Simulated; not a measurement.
# Fe5Dy, PBE: a self-consistent calculation at fixed positions

Program: an electronic-structure code (development build), plane waves with its own PAW datasets. The cell is strained, with displaced atoms. It was generated, and needn't be a real material.

## Input

Lengths are in Å, energies in eV and positions fractional. Keys for the starting density, mixing and convergence are left out.

```yaml
crystal:
  lattice:
    - [2.411207, 4.199552, -0.01324]
    - [-2.431299, 4.211152, -0.020185]
    - [0.005811, -0.016147, 4.099839]
  atoms:
    - { symbol: Fe, position: [0.334275, 0.325133, 0.998761] }
    - { symbol: Fe, position: [0.6667, 0.657532, 0.001658] }
    - { symbol: Fe, position: [0.495601, 0.510176, 0.504813] }
    - { symbol: Fe, position: [0.51137, 0.989216, 0.510804] }
    - { symbol: Fe, position: [0.010739, 0.484972, 0.504488] }
    - { symbol: Dy, position: [0.998323, 0.010087, 0.023085] }
kpoints:
  mp_grid: { grid: [4, 4, 5], shift: [0.0, 0.0, 0.5] }
magnetization:
  spin_polarized: false
scf:
  occupations: { method: fermi_dirac }
  lower_state_search: "off"
hamiltonian:
  pseudopotentials: { kind: paw }
  xc: pbe
basis:
  ecutwfc: 420
```

## Result

- Free energy: -33002.8475 eV per cell, -5500.4746 eV per atom (its zero depends on the PAW datasets)
- Energy extrapolated to zero smearing: -33002.3179 eV per cell
- Valence electrons: 100
- k-points at the start of the run: 42
- Spin: not polarised

Electrons near each atom are the smooth valence density's integral over a sphere (radii in Å: Fe 1.40, Dy 1.40). The spheres may overlap, only waves up to 11 Å⁻¹ are summed, and the values aren't ionic charges.

| Atom | Electrons |
|---|---|
| Fe 1 | 15.94 |
| Fe 2 | 15.96 |
| Fe 3 | 16.03 |
| Fe 4 | 16.03 |
| Fe 5 | 16.03 |
| Dy 6 | 18.05 |

Long-wave Fourier components of the smooth valence density, as its integral over the cell times exp(-iG·r), in electrons:

| h k l | d, Å | Re | Im |
|---|---|---|---|
| 0 1 0 | 4.205 | -11.3 | -1.21 |
| 1 1 0 | 4.205 | -11.1 | -2.30 |
| 1 0 0 | 4.188 | -11.3 | -0.11 |
| 0 0 1 | 4.100 | 1.91 | -0.57 |
| 1 1 -1 | 2.947 | 12.7 | 1.99 |
| 0 1 -1 | 2.945 | 12.2 | -0.17 |
| 1 0 -1 | 2.932 | 12.0 | 3.01 |
| 1 0 1 | 2.927 | 12.4 | -2.14 |
| 0 1 1 | 2.926 | 12.2 | -3.49 |
| 1 1 1 | 2.924 | 12.1 | -3.08 |
| 1 2 0 | 2.431 | 20.3 | 2.42 |
| 1 -1 0 | 2.421 | 20.5 | 3.51 |
| 2 1 0 | 2.421 | 20.4 | 0.29 |
| 0 2 0 | 2.103 | 26.4 | -0.37 |

This state isn't known to be the ground state.
